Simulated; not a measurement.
# Ge4Fe4Dy2, PBE: a self-consistent calculation at fixed positions

Program: an electronic-structure code (development build), plane waves with its own PAW datasets. The cell is disordered. It was generated, and needn't be a real material.

## Input

Lengths are in Å, energies in eV and positions fractional. Keys for the starting density, mixing and convergence are left out.

```yaml
crystal:
  lattice:
    - [5.914716, 0.653501, -0.412151]
    - [0.51549, 5.115149, 1.070743]
    - [0.10362, 0.39156, 5.992498]
  atoms:
    - { symbol: Ge, position: [0.424332, 0.910749, 0.016297] }
    - { symbol: Ge, position: [0.262887, 0.672342, 0.340394] }
    - { symbol: Ge, position: [0.05149, 0.116674, 0.272619] }
    - { symbol: Ge, position: [0.699292, 0.160041, 0.060926] }
    - { symbol: Fe, position: [0.748688, 0.540649, 0.199354] }
    - { symbol: Fe, position: [0.585806, 0.485189, 0.631838] }
    - { symbol: Fe, position: [0.898553, 0.726643, 0.502765] }
    - { symbol: Fe, position: [0.421246, 0.177988, 0.442538] }
    - { symbol: Dy, position: [0.007975, 0.098764, 0.734666] }
    - { symbol: Dy, position: [0.253486, 0.473726, 0.957333] }
kpoints:
  mp_grid: { grid: [3, 4, 3], shift: [0.0, 0.5, 0.5] }
magnetization:
  spin_polarized: false
scf:
  occupations: { method: fermi_dirac }
  lower_state_search: "off"
hamiltonian:
  pseudopotentials: { kind: paw }
  xc: pbe
basis:
  ecutwfc: 420
```

## Result

- Free energy: -56299.9276 eV per cell, -5629.9928 eV per atom (its zero depends on the PAW datasets)
- Energy extrapolated to zero smearing: -56299.0375 eV per cell
- Valence electrons: 160
- k-points at the start of the run: 18
- Spin: not polarised

Electrons near each atom are the smooth valence density's integral over a sphere (radii in Å: Ge 1.40, Fe 1.40, Dy 1.40). The spheres may overlap, only waves up to 11 Å⁻¹ are summed, and the values aren't ionic charges.

| Atom | Electrons |
|---|---|
| Ge 1 | 13.29 |
| Ge 2 | 13.34 |
| Ge 3 | 13.42 |
| Ge 4 | 13.29 |
| Fe 5 | 15.58 |
| Fe 6 | 15.59 |
| Fe 7 | 15.62 |
| Fe 8 | 15.45 |
| Dy 9 | 18.08 |
| Dy 10 | 18.14 |

Long-wave Fourier components of the smooth valence density, as its integral over the cell times exp(-iG·r), in electrons:

| h k l | d, Å | Re | Im |
|---|---|---|---|
| 1 0 0 | 5.826 | -0.99 | -4.70 |
| 0 0 1 | 5.756 | -2.88 | -14.9 |
| 0 1 0 | 4.946 | -6.53 | -10.0 |
| 0 1 1 | 4.419 | 9.74 | -7.18 |
| 1 0 -1 | 4.319 | -8.82 | -9.69 |
| 1 1 0 | 4.234 | 15.8 | -2.16 |
| 1 0 1 | 3.902 | -7.63 | -2.14 |
| 1 1 1 | 3.723 | -1.92 | 6.13 |
| 1 -1 0 | 3.432 | 14.1 | -8.03 |
| 1 -1 -1 | 3.348 | -15.5 | 16.2 |
| 0 1 -1 | 3.316 | -3.65 | -9.44 |
| 1 1 -1 | 3.166 | 4.88 | -13.1 |
| 2 0 0 | 2.913 | -0.54 | 7.31 |
| 0 0 2 | 2.878 | 11.2 | -4.09 |

This state isn't known to be the ground state.
